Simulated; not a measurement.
# MnAl15As16, PBE +U: a self-consistent calculation at fixed positions

Program: an electronic-structure code (development build), plane waves with its own PAW datasets. The cell is a crystal's, with a point defect. It was generated, and needn't be a real material.

## Input

Lengths are in Å, energies in eV and positions fractional. Keys for the starting density, mixing and convergence are left out.

```yaml
crystal:
  lattice:
    - [-5.65817574, 5.65817574, 5.65817574]
    - [5.65817574, -5.65817574, 5.65817574]
    - [5.65817574, 5.65817574, -5.65817574]
  atoms:
    - { symbol: Mn, position: [0.0, 0.0, 0.0], spin: 4.0 }
    - { symbol: Al, position: [0.0, 0.25, 0.75] }
    - { symbol: Al, position: [0.0, 0.5, 0.5] }
    - { symbol: Al, position: [0.0, 0.75, 0.25] }
    - { symbol: Al, position: [0.25, 0.0, 0.75] }
    - { symbol: Al, position: [0.25, 0.25, 0.5] }
    - { symbol: Al, position: [0.25, 0.5, 0.25] }
    - { symbol: Al, position: [0.25, 0.75, 0.0] }
    - { symbol: Al, position: [0.5, 0.0, 0.5] }
    - { symbol: Al, position: [0.5, 0.25, 0.25] }
    - { symbol: Al, position: [0.5, 0.5, 0.0] }
    - { symbol: Al, position: [0.5, 0.75, 0.75] }
    - { symbol: Al, position: [0.75, 0.0, 0.25] }
    - { symbol: Al, position: [0.75, 0.25, 0.0] }
    - { symbol: Al, position: [0.75, 0.5, 0.75] }
    - { symbol: Al, position: [0.75, 0.75, 0.5] }
    - { symbol: As, position: [0.26246101, 0.26246101, 0.26246101] }
    - { symbol: As, position: [0.25, 0.5, 0.0] }
    - { symbol: As, position: [0.25, 0.75, 0.75] }
    - { symbol: As, position: [0.25, 0.0, 0.5] }
    - { symbol: As, position: [0.5, 0.25, 0.0] }
    - { symbol: As, position: [0.5, 0.5, 0.75] }
    - { symbol: As, position: [0.5, 0.75, 0.5] }
    - { symbol: As, position: [0.5, 0.0, 0.25] }
    - { symbol: As, position: [0.75, 0.25, 0.75] }
    - { symbol: As, position: [0.75, 0.5, 0.5] }
    - { symbol: As, position: [0.75, 0.75, 0.25] }
    - { symbol: As, position: [0.73753899, 0.0, 0.0] }
    - { symbol: As, position: [0.0, 0.25, 0.5] }
    - { symbol: As, position: [0.0, 0.5, 0.25] }
    - { symbol: As, position: [0.0, 0.73753899, 0.0] }
    - { symbol: As, position: [0.0, 0.0, 0.73753899] }
kpoints:
  mp_grid: { grid: [3, 3, 3], shift: [0.5, 0.5, 0.5] }
magnetization:
  spin_polarized: true
scf:
  occupations: { method: fermi_dirac, width: 0.0143 }
hamiltonian:
  pseudopotentials: { kind: paw }
  xc: pbe
  hubbard:
    projectors: all-electron-ortho-atomic
    sites: [{ species: Mn, l: d, u_eff: 4.43 }]
basis:
  ecutwfc: 420
```

## Result

- Free energy: -89671.8085 eV per cell, -2802.2440 eV per atom (its zero depends on the PAW datasets)
- Energy extrapolated to zero smearing: -89671.8075 eV per cell
- Valence electrons: 300
- k-points at the start of the run: 4
- Spin: collinear

Electrons near each atom are the smooth valence density's integral over a sphere (radii in Å: Mn 1.40, Al 1.40, As 1.40). The spheres may overlap, only waves up to 11 Å⁻¹ are summed, and the values aren't ionic charges. The spin moments are the program's own, from other spheres that don't overlap.

| Atom | Electrons | Spin moment, μB |
|---|---|---|
| Mn 1 | 13.98 | 4.34 |
| Al 2 | 2.25 | 0.00 |
| Al 3 | 2.23 | 0.00 |
| Al 4 | 2.25 | 0.00 |
| Al 5 | 2.25 | 0.00 |
| Al 6 | 2.25 | 0.00 |
| Al 7 | 2.25 | 0.00 |
| Al 8 | 2.25 | 0.00 |
| Al 9 | 2.23 | 0.00 |
| Al 10 | 2.25 | 0.00 |
| Al 11 | 2.23 | 0.00 |
| Al 12 | 2.25 | 0.00 |
| Al 13 | 2.25 | 0.00 |
| Al 14 | 2.25 | 0.00 |
| Al 15 | 2.25 | 0.00 |
| Al 16 | 2.25 | 0.00 |
| As 17 | 14.32 | -0.06 |
| As 18 | 14.31 | -0.01 |
| As 19 | 14.31 | -0.01 |
| As 20 | 14.31 | -0.01 |
| As 21 | 14.31 | -0.01 |
| As 22 | 14.31 | -0.01 |
| As 23 | 14.31 | -0.01 |
| As 24 | 14.31 | -0.01 |
| As 25 | 14.31 | -0.01 |
| As 26 | 14.31 | -0.01 |
| As 27 | 14.31 | -0.01 |
| As 28 | 14.32 | -0.06 |
| As 29 | 14.31 | -0.01 |
| As 30 | 14.31 | -0.01 |
| As 31 | 14.32 | -0.06 |
| As 32 | 14.32 | -0.06 |

Eigenvalues of the Hubbard occupation matrices (spin up; spin down):

- Mn 1 3d: 0.98 0.98 0.98 1.00 1.00; 0.02 0.02 0.09 0.09 0.09

Long-wave Fourier components of the smooth valence density, as its integral over the cell times exp(-iG·r), in electrons:

| h k l | d, Å | Re | Im |
|---|---|---|---|
| 0 0 1 | 8.002 | 9.49 | 0.00 |
| 0 1 0 | 8.002 | 9.49 | 0.00 |
| 0 1 -1 | 8.002 | 9.49 | 0.00 |
| 1 0 0 | 8.002 | 9.49 | 0.00 |
| 1 0 -1 | 8.002 | 9.49 | 0.00 |
| 1 -1 0 | 8.002 | 9.49 | 0.00 |
| 1 1 -1 | 5.658 | 7.18 | 0.00 |
| 1 -1 1 | 5.658 | 7.18 | 0.00 |
| 1 -1 -1 | 5.658 | 7.18 | 0.00 |
| 0 2 -1 | 4.620 | 9.22 | -1.91 |
| 1 1 0 | 4.620 | 9.22 | 1.91 |
| 1 1 -2 | 4.620 | 9.22 | 1.91 |
| 2 0 -1 | 4.620 | 9.22 | -1.91 |
| 0 1 1 | 4.620 | 9.22 | 1.91 |

This state isn't known to be the ground state.
